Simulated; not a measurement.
# Pb2Tl4Hf2Se8, PBE: a self-consistent calculation at fixed positions

Program: an electronic-structure code (development build), plane waves with its own PAW datasets. The cell is a slab in vacuum. It was generated, and needn't be a real material.

## Input

Lengths are in Å, energies in eV and positions fractional. Keys for the starting density, mixing and convergence are left out.

```yaml
crystal:
  lattice:
    - [6.872672, 0.0, 0.0]
    - [0.222724, 8.339993, 0.0]
    - [0.0, 0.0, 20.059982]
  atoms:
    - { symbol: Pb, position: [0.773566, 0.558729, 0.039888] }
    - { symbol: Pb, position: [0.283919, 0.321705, 0.029512] }
    - { symbol: Tl, position: [0.989029, 0.336087, 0.22184] }
    - { symbol: Tl, position: [0.956126, 0.829987, 0.224988] }
    - { symbol: Tl, position: [0.433131, 0.076161, 0.231314] }
    - { symbol: Tl, position: [0.493581, 0.583308, 0.224971] }
    - { symbol: Hf, position: [0.759217, 0.085288, 0.039105] }
    - { symbol: Hf, position: [0.287705, 0.836673, 0.037687] }
    - { symbol: Se, position: [0.109403, 0.068821, 0.109915] }
    - { symbol: Se, position: [0.835751, 0.539728, 0.340968] }
    - { symbol: Se, position: [0.329317, 0.347891, 0.338316] }
    - { symbol: Se, position: [0.609497, 0.867293, 0.118765] }
    - { symbol: Se, position: [0.635493, 0.298895, 0.113895] }
    - { symbol: Se, position: [0.282576, 0.79351, 0.331091] }
    - { symbol: Se, position: [0.784646, 0.111053, 0.333573] }
    - { symbol: Se, position: [0.14008, 0.615708, 0.114169] }
kpoints:
  mp_grid: { grid: [3, 2, 1], shift: [0.0, 0.0, 0.0] }
magnetization:
  spin_polarized: false
scf:
  occupations: { method: fermi_dirac }
  lower_state_search: "off"
hamiltonian:
  pseudopotentials: { kind: paw }
  xc: pbe
basis:
  ecutwfc: 420
```

## Result

- Free energy: -144781.7711 eV per cell, -9048.8607 eV per atom (its zero depends on the PAW datasets)
- Energy extrapolated to zero smearing: -144781.4428 eV per cell
- Valence electrons: 260
- k-points at the start of the run: 4
- Spin: not polarised

Electrons near each atom are the smooth valence density's integral over a sphere (radii in Å: Pb 1.40, Tl 1.40, Hf 1.40, Se 1.40). The spheres may overlap, only waves up to 11 Å⁻¹ are summed, and the values aren't ionic charges.

| Atom | Electrons |
|---|---|
| Pb 1 | 11.89 |
| Pb 2 | 11.88 |
| Tl 3 | 11.18 |
| Tl 4 | 11.17 |
| Tl 5 | 11.17 |
| Tl 6 | 11.17 |
| Hf 7 | 23.83 |
| Hf 8 | 23.73 |
| Se 9 | 15.00 |
| Se 10 | 14.57 |
| Se 11 | 14.58 |
| Se 12 | 15.00 |
| Se 13 | 15.09 |
| Se 14 | 14.64 |
| Se 15 | 14.60 |
| Se 16 | 14.96 |

Long-wave Fourier components of the smooth valence density, as its integral over the cell times exp(-iG·r), in electrons:

| h k l | d, Å | Re | Im |
|---|---|---|---|
| 0 0 1 | 20.060 | 99.3 | -165 |
| 0 0 2 | 10.030 | 0.68 | -55.2 |
| 0 1 0 | 8.340 | 16.4 | -1.06 |
| 0 1 1 | 7.701 | 25.0 | 0.65 |
| 0 1 -1 | 7.701 | 26.5 | 6.89 |
| 1 0 0 | 6.870 | -4.08 | -1.06 |
| 0 0 3 | 6.687 | 60.5 | -57.7 |
| 1 0 1 | 6.500 | -4.90 | 0.51 |
| 1 0 -1 | 6.500 | -4.08 | -0.89 |
| 0 1 2 | 6.413 | 22.9 | -21.2 |
| 0 1 -2 | 6.413 | 10.8 | 22.2 |
| 1 0 2 | 5.668 | -1.63 | 2.70 |
| 1 0 -2 | 5.668 | -5.19 | -0.82 |
| 1 1 0 | 5.374 | 23.4 | 6.32 |

This state isn't known to be the ground state.
